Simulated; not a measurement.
# Ti4Se10, r2SCAN: a self-consistent calculation at fixed positions

Program: an electronic-structure code (development build), plane waves with its own PAW datasets. The cell is a known structure type with other elements put in, at an estimated volume. It was generated, and needn't be a real material.

## Input

Lengths are in Å, energies in eV and positions fractional. Keys for the starting density, mixing and convergence are left out.

```yaml
crystal:
  lattice:
    - [5.191846, 0.0, 0.0]
    - [0.0, 5.191846, 0.0]
    - [0.0, 0.0, 10.140908]
  atoms:
    - { symbol: Ti, position: [0.25, 0.25, 0.3509] }
    - { symbol: Ti, position: [0.25, 0.25, 0.8509] }
    - { symbol: Ti, position: [0.75, 0.75, 0.6491] }
    - { symbol: Ti, position: [0.75, 0.75, 0.1491] }
    - { symbol: Se, position: [0.25, 0.50693, 0.10307] }
    - { symbol: Se, position: [0.99307, 0.25, 0.60307] }
    - { symbol: Se, position: [0.25, 0.99307, 0.10307] }
    - { symbol: Se, position: [0.50693, 0.25, 0.60307] }
    - { symbol: Se, position: [0.75, 0.49307, 0.89693] }
    - { symbol: Se, position: [0.49307, 0.75, 0.39693] }
    - { symbol: Se, position: [0.75, 0.00693, 0.89693] }
    - { symbol: Se, position: [0.00693, 0.75, 0.39693] }
    - { symbol: Se, position: [0.75, 0.25, 0.25] }
    - { symbol: Se, position: [0.25, 0.75, 0.75] }
kpoints:
  mp_grid: { grid: [4, 4, 2], shift: [0.5, 0.5, 0.5] }
magnetization:
  spin_polarized: false
scf:
  occupations: { method: fermi_dirac }
  lower_state_search: "off"
hamiltonian:
  pseudopotentials: { kind: paw }
  xc: r2scan
basis:
  ecutwfc: 500
```

## Result

- Free energy: -64807.7619 eV per cell, -4629.1258 eV per atom (its zero depends on the PAW datasets)
- Energy extrapolated to zero smearing: -64807.6894 eV per cell
- Valence electrons: 208
- k-points at the start of the run: 3
- Spin: not polarised

Electrons near each atom are the smooth valence density's integral over a sphere (radii in Å: Ti 1.40, Se 1.40). The spheres may overlap, only waves up to 11 Å⁻¹ are summed, and the values aren't ionic charges.

| Atom | Electrons |
|---|---|
| Ti 1 | 10.51 |
| Ti 2 | 10.51 |
| Ti 3 | 10.51 |
| Ti 4 | 10.51 |
| Se 5 | 15.08 |
| Se 6 | 15.08 |
| Se 7 | 15.08 |
| Se 8 | 15.08 |
| Se 9 | 15.08 |
| Se 10 | 15.08 |
| Se 11 | 15.08 |
| Se 12 | 15.08 |
| Se 13 | 15.05 |
| Se 14 | 15.05 |

Long-wave Fourier components of the smooth valence density, as its integral over the cell times exp(-iG·r), in electrons:

| h k l | d, Å | Re | Im |
|---|---|---|---|
| 0 0 2 | 5.071 | -9.28 | 0.00 |
| 0 1 1 | 4.621 | 6.73 | 0.00 |
| 0 1 -1 | 4.621 | -6.73 | 0.00 |
| 1 0 1 | 4.621 | -6.73 | 0.00 |
| 1 0 -1 | 4.621 | 6.73 | 0.00 |
| 1 1 0 | 3.671 | -4.31 | 0.00 |
| 1 -1 0 | 3.671 | 4.31 | 0.00 |
| 0 1 2 | 3.627 | -13.2 | 0.00 |
| 0 1 -2 | 3.627 | 13.2 | 0.00 |
| 1 0 2 | 3.627 | -13.2 | 0.00 |
| 1 0 -2 | 3.627 | 13.2 | 0.00 |
| 1 1 2 | 2.974 | -12.1 | 0.00 |
| 1 1 -2 | 2.974 | -12.1 | 0.00 |
| 1 -1 2 | 2.974 | 12.1 | 0.00 |

This state isn't known to be the ground state.
